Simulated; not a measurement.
# SbSe4Na3, r2SCAN: a self-consistent calculation at fixed positions

Program: an electronic-structure code (development build), plane waves with its own PAW datasets. The cell matches entry 7222865 of the Crystallography Open Database, at 1.015 times its volume per atom.

## Input

Lengths are in Å, energies in eV and positions fractional. Keys for the starting density, mixing and convergence are left out.

```yaml
crystal:
  lattice:
    - [-3.768828, 3.768828, 3.768828]
    - [3.768828, -3.768828, 3.768828]
    - [3.768828, 3.768828, -3.768828]
  atoms:
    - { symbol: Sb, position: [0.0, 0.0, 0.0] }
    - { symbol: Se, position: [0.3804, 0.3804, 0.3804] }
    - { symbol: Se, position: [0.6196, 0.0, 0.0] }
    - { symbol: Se, position: [0.0, 0.0, 0.6196] }
    - { symbol: Se, position: [0.0, 0.6196, 0.0] }
    - { symbol: Na, position: [0.0, 0.5, 0.5] }
    - { symbol: Na, position: [0.5, 0.0, 0.5] }
    - { symbol: Na, position: [0.5, 0.5, 0.0] }
kpoints:
  mp_grid: { grid: [4, 4, 4], shift: [0.0, 0.0, 0.0] }
magnetization:
  spin_polarized: false
scf:
  occupations: { method: fermi_dirac }
  lower_state_search: "off"
hamiltonian:
  pseudopotentials: { kind: paw }
  xc: r2scan
basis:
  ecutwfc: 500
```

## Result

- Free energy: -32884.5366 eV per cell, -4110.5671 eV per atom (its zero depends on the PAW datasets)
- Energy extrapolated to zero smearing: -32884.5365 eV per cell
- Valence electrons: 106
- k-points at the start of the run: 8
- Spin: not polarised

Electrons near each atom are the smooth valence density's integral over a sphere (radii in Å: Sb 1.40, Se 1.40, Na 1.40). The spheres may overlap, only waves up to 11 Å⁻¹ are summed, and the values aren't ionic charges.

| Atom | Electrons |
|---|---|
| Sb 1 | 13.20 |
| Se 2 | 15.04 |
| Se 3 | 15.04 |
| Se 4 | 15.04 |
| Se 5 | 15.04 |
| Na 6 | 8.19 |
| Na 7 | 8.19 |
| Na 8 | 8.19 |

Long-wave Fourier components of the smooth valence density, as its integral over the cell times exp(-iG·r), in electrons:

| h k l | d, Å | Re | Im |
|---|---|---|---|
| 0 0 1 | 5.330 | 11.8 | 0.00 |
| 0 1 0 | 5.330 | 11.8 | 0.00 |
| 0 1 -1 | 5.330 | 11.8 | 0.00 |
| 1 0 0 | 5.330 | 11.8 | 0.00 |
| 1 0 -1 | 5.330 | 11.8 | 0.00 |
| 1 -1 0 | 5.330 | 11.8 | 0.00 |
| 1 1 -1 | 3.769 | -4.40 | 0.00 |
| 1 -1 1 | 3.769 | -4.40 | 0.00 |
| 1 -1 -1 | 3.769 | -4.40 | 0.00 |
| 0 1 1 | 3.077 | -2.16 | 26.4 |
| 0 1 -2 | 3.077 | -2.16 | 26.4 |
| 0 2 -1 | 3.077 | -2.16 | -26.4 |
| 1 0 1 | 3.077 | -2.16 | 26.4 |
| 1 0 -2 | 3.077 | -2.16 | 26.4 |

This state isn't known to be the ground state.
